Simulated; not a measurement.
# SrNiO3, revPBE0: a self-consistent calculation at fixed positions

Program: an electronic-structure code (development build), plane waves with its own PAW datasets. The cell is a known structure type with other elements put in, at an estimated volume. It was generated, and needn't be a real material.

## Input

Lengths are in Å, energies in eV and positions fractional. Keys for the starting density, mixing and convergence are left out.

```yaml
crystal:
  lattice:
    - [3.76880187, 0.0, 0.0]
    - [0.0, 3.76880187, 0.0]
    - [0.0, 0.0, 3.76880187]
  atoms:
    - { symbol: Sr, position: [0.0, 0.0, 0.0] }
    - { symbol: Ni, position: [0.5, 0.5, 0.5], spin: 2.0 }
    - { symbol: O, position: [0.0, 0.5, 0.5] }
    - { symbol: O, position: [0.5, 0.0, 0.5] }
    - { symbol: O, position: [0.5, 0.5, 0.0] }
kpoints:
  mp_grid: { grid: [5, 5, 5], shift: [0, 0, 0] }
magnetization:
  spin_polarized: true
scf:
  occupations: { method: fermi_dirac }
hamiltonian:
  pseudopotentials: { kind: paw }
  xc: revpbe0
basis:
  ecutwfc: 420
```

## Result

- Free energy: -11095.2136 eV per cell, -2219.0427 eV per atom (its zero depends on the PAW datasets)
- Energy extrapolated to zero smearing: -11095.2092 eV per cell
- Valence electrons: 46
- k-points at the start of the run: 10
- Spin: collinear
- Total spin moment of the cell: about 0.0 μB

Electrons near each atom are the smooth valence density's integral over a sphere (radii in Å: Sr 1.40, Ni 1.38, O 0.95). The spheres may overlap, only waves up to 11 Å⁻¹ are summed, and the values aren't ionic charges. The spin moments are the program's own, from other spheres that don't overlap.

| Atom | Electrons | Spin moment, μB |
|---|---|---|
| Sr 1 | 8.10 | 0.01 |
| Ni 2 | 18.87 | 1.01 |
| O 3 | 5.67 | -0.38 |
| O 4 | 5.68 | -0.32 |
| O 5 | 5.68 | -0.32 |

Long-wave Fourier components of the smooth valence density, as its integral over the cell times exp(-iG·r), in electrons:

| h k l | d, Å | Re | Im |
|---|---|---|---|
| 0 0 1 | 3.769 | -13.7 | 0.00 |
| 0 1 0 | 3.769 | -13.7 | 0.00 |
| 1 0 0 | 3.769 | -13.8 | 0.00 |
| 0 1 1 | 2.665 | 12.4 | 0.00 |
| 0 1 -1 | 2.665 | 12.4 | 0.00 |
| 1 0 1 | 2.665 | 12.4 | 0.00 |
| 1 0 -1 | 2.665 | 12.4 | 0.00 |
| 1 1 0 | 2.665 | 12.4 | 0.00 |
| 1 -1 0 | 2.665 | 12.4 | 0.00 |
| 1 1 1 | 2.176 | 1.79 | 0.00 |
| 1 1 -1 | 2.176 | 1.79 | 0.00 |
| 1 -1 1 | 2.176 | 1.79 | 0.00 |
| 1 -1 -1 | 2.176 | 1.79 | 0.00 |
| 0 0 2 | 1.884 | 20.1 | 0.00 |

This state isn't known to be the ground state.
